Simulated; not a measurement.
# AuSb2, PBE: a self-consistent calculation at fixed positions

Program: an electronic-structure code (development build), plane waves with its own PAW datasets. The cell is strained, with displaced atoms. It was generated, and needn't be a real material.

## Input

Lengths are in Å, energies in eV and positions fractional. Keys for the starting density, mixing and convergence are left out.

```yaml
crystal:
  lattice:
    - [0.013159, 3.207141, 3.243778]
    - [3.229667, 0.023178, 3.233759]
    - [3.231495, 3.198949, 0.021351]
  atoms:
    - { symbol: Au, position: [0.008617, 0.982155, 0.006797] }
    - { symbol: Sb, position: [0.215977, 0.272478, 0.259501] }
    - { symbol: Sb, position: [0.779957, 0.751262, 0.750361] }
kpoints:
  mp_grid: { grid: [5, 5, 5], shift: [0.5, 0.0, 0.5] }
magnetization:
  spin_polarized: false
scf:
  occupations: { method: fermi_dirac }
  lower_state_search: "off"
hamiltonian:
  pseudopotentials: { kind: paw }
  xc: pbe
basis:
  ecutwfc: 420
```

## Result

- Free energy: -26116.9965 eV per cell, -8705.6655 eV per atom (its zero depends on the PAW datasets)
- Energy extrapolated to zero smearing: -26116.9709 eV per cell
- Valence electrons: 49
- k-points at the start of the run: 63
- Spin: not polarised

Electrons near each atom are the smooth valence density's integral over a sphere (radii in Å: Au 1.40, Sb 1.40). The spheres may overlap, only waves up to 11 Å⁻¹ are summed, and the values aren't ionic charges.

| Atom | Electrons |
|---|---|
| Au 1 | 18.14 |
| Sb 2 | 13.22 |
| Sb 3 | 13.21 |

Long-wave Fourier components of the smooth valence density, as its integral over the cell times exp(-iG·r), in electrons:

| h k l | d, Å | Re | Im |
|---|---|---|---|
| 1 1 1 | 3.734 | 11.6 | 0.41 |
| 1 0 0 | 3.714 | 17.8 | -0.69 |
| 0 0 1 | 3.701 | 13.1 | -0.57 |
| 0 1 0 | 3.698 | 12.2 | 1.62 |
| 1 1 0 | 3.228 | -6.18 | 1.87 |
| 0 1 1 | 3.224 | -6.20 | 2.83 |
| 1 0 1 | 3.191 | -6.08 | -0.86 |
| 1 2 1 | 2.285 | 22.0 | -1.14 |
| 2 1 1 | 2.281 | 21.5 | -1.37 |
| 1 0 -1 | 2.277 | 21.8 | 0.47 |
| 1 1 2 | 2.273 | 22.0 | -1.89 |
| 1 -1 0 | 2.263 | 21.3 | -0.30 |
| 0 1 -1 | 2.259 | 21.8 | 0.74 |
| 2 2 1 | 1.952 | 9.31 | 0.10 |

This state isn't known to be the ground state.
